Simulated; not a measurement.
# RbLuO2, a composed functional: a self-consistent calculation at fixed positions

Program: an electronic-structure code (development build), plane waves with its own PAW datasets. The cell is strained, with displaced atoms. It was generated, and needn't be a real material.

## Input

Lengths are in Å, energies in eV and positions fractional. Keys for the starting density, mixing and convergence are left out.

```yaml
crystal:
  lattice:
    - [3.492216, -0.029898, -0.031433]
    - [-1.772001, 3.009021, 0.000632]
    - [-0.041753, -2.028747, 6.187344]
  atoms:
    - { symbol: Rb, position: [0.950498, 0.992706, 0.991509] }
    - { symbol: Lu, position: [0.476386, 0.95036, 0.506145] }
    - { symbol: O, position: [0.1562, 0.427349, 0.656048] }
    - { symbol: O, position: [0.722455, 0.531178, 0.327376] }
kpoints:
  mp_grid: { grid: [4, 4, 2], shift: [0, 0, 0] }
magnetization:
  spin_polarized: false
scf:
  occupations: { method: fermi_dirac }
hamiltonian:
  pseudopotentials: { kind: paw }
  xc:
    exchange: hjs_pbesol
    correlation: pbesol
    exx: { coeff: 0.214, omega: 0.275 }
basis:
  ecutwfc: 420
```

## Result

The hybrid ran on the mesh above. Its free energy and density were then corrected to a 6×6×3 mesh, by adding the change that a PBEsol run showed between the two meshes.

- Free energy: -18999.5709 eV per cell, -4749.8927 eV per atom (its zero depends on the PAW datasets)
- Valence electrons: 46
- k-points at the start of the run: 20
- Spin: not polarised

Electrons near each atom are the smooth valence density's integral over a sphere (radii in Å: Rb 1.40, Lu 1.40, O 0.95). The spheres may overlap, only waves up to 11 Å⁻¹ are summed, and the values aren't ionic charges.

| Atom | Electrons |
|---|---|
| Rb 1 | 7.53 |
| Lu 2 | 23.22 |
| O 3 | 5.77 |
| O 4 | 5.70 |

Long-wave Fourier components of the smooth valence density, as its integral over the cell times exp(-iG·r), in electrons:

| h k l | d, Å | Re | Im |
|---|---|---|---|
| 0 0 1 | 6.176 | -21.1 | 0.90 |
| 0 0 2 | 3.088 | 17.3 | -1.37 |
| 1 -1 0 | 3.004 | -11.9 | 4.17 |
| 0 1 -1 | 2.960 | -9.99 | -5.73 |
| 1 0 0 | 2.945 | -11.2 | -0.57 |
| 1 -1 1 | 2.878 | 12.4 | -4.59 |
| 1 0 -1 | 2.866 | 12.2 | 1.37 |
| 0 1 0 | 2.840 | 11.4 | 4.21 |
| 1 -1 -1 | 2.554 | 25.0 | 0.06 |
| 0 1 -2 | 2.526 | 23.4 | 5.79 |
| 1 0 1 | 2.490 | 23.4 | 5.28 |
| 1 0 -2 | 2.353 | -6.11 | -1.17 |
| 1 -1 2 | 2.337 | -5.96 | 6.57 |
| 0 1 1 | 2.317 | -5.81 | -2.64 |

This state isn't known to be the ground state.
